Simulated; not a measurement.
# Ir2Tm2, a composed functional +U: a self-consistent calculation at fixed positions

Program: an electronic-structure code (development build), plane waves with its own PAW datasets. The cell is disordered. It was generated, and needn't be a real material.

## Input

Lengths are in Å, energies in eV and positions fractional. Keys for the starting density, mixing and convergence are left out.

```yaml
crystal:
  lattice:
    - [4.340004, -0.06483, -0.021806]
    - [-0.524154, 4.200958, 0.25906]
    - [-0.694048, -0.136115, 4.481453]
  atoms:
    - { symbol: Ir, position: [0.080474, 0.171207, 0.054586] }
    - { symbol: Ir, position: [0.108673, 0.710983, 0.678623] }
    - { symbol: Tm, position: [0.652999, 0.595361, 0.043122] }
    - { symbol: Tm, position: [0.643499, 0.097505, 0.544007] }
kpoints:
  mp_grid: { grid: [4, 4, 4], shift: [0.0, 0.0, 0.5] }
magnetization:
  spin_polarized: false
scf:
  occupations: { method: gaussian, width: 0.059 }
hamiltonian:
  pseudopotentials: { kind: paw }
  xc: { exchange: { rpw86: 0.19, b88: 0.81 }, correlation: lyp }
  hubbard:
    projectors: all-electron-ortho-atomic
    sites:
      - { species: Ir, l: d, u_eff: 1.27 }
      - { species: Tm, l: f, u_eff: 5.52 }
basis:
  ecutwfc: 420
```

## Result

- Free energy: -49812.7062 eV per cell, -12453.1765 eV per atom (its zero depends on the PAW datasets)
- Energy extrapolated to zero smearing: -49812.6954 eV per cell
- Valence electrons: 80
- k-points at the start of the run: 32
- Spin: not polarised

Electrons near each atom are the smooth valence density's integral over a sphere (radii in Å: Ir 1.40, Tm 1.40). The spheres may overlap, only waves up to 11 Å⁻¹ are summed, and the values aren't ionic charges.

| Atom | Electrons |
|---|---|
| Ir 1 | 16.06 |
| Ir 2 | 16.08 |
| Tm 3 | 21.19 |
| Tm 4 | 21.12 |

Eigenvalues of the Hubbard occupation matrices (for one spin):

- Ir 1 5d: 0.71 0.76 0.85 0.86 0.87
- Ir 2 5d: 0.71 0.77 0.83 0.86 0.88
- Tm 3 4f: 0.29 1.00 1.00 1.00 1.00 1.00 1.00
- Tm 4 4f: 0.30 1.00 1.00 1.00 1.00 1.00 1.00

Long-wave Fourier components of the smooth valence density, as its integral over the cell times exp(-iG·r), in electrons:

| h k l | d, Å | Re | Im |
|---|---|---|---|
| 0 0 1 | 4.479 | 6.79 | 7.62 |
| 1 0 0 | 4.248 | -0.56 | 15.3 |
| 0 1 0 | 4.199 | 2.85 | 0.95 |
| 1 0 -1 | 3.347 | 1.57 | -5.56 |
| 1 -1 0 | 3.207 | 0.03 | -1.73 |
| 0 1 1 | 3.107 | -27.0 | 7.97 |
| 0 1 -1 | 3.021 | -12.6 | 1.54 |
| 1 0 1 | 2.872 | 9.30 | 2.45 |
| 1 1 0 | 2.806 | 3.19 | -0.89 |
| 1 -1 -1 | 2.794 | 34.0 | 14.9 |
| 1 1 -1 | 2.470 | 16.1 | -40.1 |
| 1 -1 1 | 2.454 | 37.4 | -17.4 |
| 1 1 1 | 2.295 | -15.7 | -32.3 |
| 0 0 2 | 2.239 | 23.0 | -23.1 |

This state isn't known to be the ground state.
